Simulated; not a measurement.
# SnTl2As2S6, r2SCAN: a self-consistent calculation at fixed positions

Program: an electronic-structure code (development build), plane waves with its own PAW datasets. The cell is a slab in vacuum. It was generated, and needn't be a real material.

## Input

Lengths are in Å, energies in eV and positions fractional. Keys for the starting density, mixing and convergence are left out.

```yaml
crystal:
  lattice:
    - [7.25535, 0.0, 0.0]
    - [0.005214, -6.761122, 0.0]
    - [0.0, 0.0, 21.92972497]
  atoms:
    - { symbol: Sn, position: [0.994029, 0.639084, 0.55675554] }
    - { symbol: Tl, position: [0.406286, 0.644404, 0.38760176] }
    - { symbol: Tl, position: [0.613406, 0.136639, 0.47327489] }
    - { symbol: As, position: [0.914852, 0.668035, 0.39283101] }
    - { symbol: As, position: [0.053769, 0.133233, 0.463759] }
    - { symbol: S, position: [0.749301, 0.843006, 0.61239824] }
    - { symbol: S, position: [0.724544, 0.659025, 0.4899575] }
    - { symbol: S, position: [0.801353, 0.348209, 0.59418004] }
    - { symbol: S, position: [0.209906, 0.38751, 0.52042543] }
    - { symbol: S, position: [0.213795, 0.100627, 0.39614062] }
    - { symbol: S, position: [0.201318, 0.88088, 0.53372101] }
kpoints:
  mp_grid: { grid: [3, 3, 1], shift: [0.5, 0.0, 0.0] }
magnetization:
  spin_polarized: false
scf:
  occupations: { method: fermi_dirac, width: 0.0791 }
  lower_state_search: "off"
hamiltonian:
  pseudopotentials: { kind: paw }
  xc: r2scan
efield:
  axis: 3
  dipole_correction: true
  amplitude: 0.152
basis:
  ecutwfc: 500
```

## Result

- Free energy: -44115.1681 eV per cell, -4010.4698 eV per atom (its zero depends on the PAW datasets)
- Energy extrapolated to zero smearing: -44115.0740 eV per cell
- Valence electrons: 106
- k-points at the start of the run: 5
- Spin: not polarised

Electrons near each atom are the smooth valence density's integral over a sphere (radii in Å: Sn 1.40, Tl 1.40, As 1.40, S 1.32). The spheres may overlap, only waves up to 11 Å⁻¹ are summed, and the values aren't ionic charges.

| Atom | Electrons |
|---|---|
| Sn 1 | 12.39 |
| Tl 2 | 11.09 |
| Tl 3 | 11.12 |
| As 4 | 13.60 |
| As 5 | 14.43 |
| S 6 | 4.96 |
| S 7 | 5.14 |
| S 8 | 4.99 |
| S 9 | 5.26 |
| S 10 | 5.68 |
| S 11 | 5.32 |

Long-wave Fourier components of the smooth valence density, as its integral over the cell times exp(-iG·r), in electrons:

| h k l | d, Å | Re | Im |
|---|---|---|---|
| 0 0 1 | 21.930 | -93.0 | -13.0 |
| 0 0 2 | 10.965 | 60.3 | 19.5 |
| 0 0 3 | 7.310 | -23.1 | -16.7 |
| 1 0 0 | 7.255 | 24.1 | 4.21 |
| 1 0 1 | 6.888 | -28.7 | -1.10 |
| 1 0 -1 | 6.888 | -15.2 | -5.28 |
| 0 1 0 | 6.761 | -3.82 | 12.8 |
| 0 1 1 | 6.461 | 5.49 | -7.38 |
| 0 1 -1 | 6.461 | -2.20 | -8.92 |
| 1 0 2 | 6.051 | 25.5 | -3.10 |
| 1 0 -2 | 6.051 | 6.97 | 4.46 |
| 0 1 2 | 5.755 | 0.13 | -2.23 |
| 0 1 -2 | 5.755 | 7.36 | -4.41 |
| 0 0 4 | 5.482 | -4.06 | 7.28 |

This state isn't known to be the ground state.
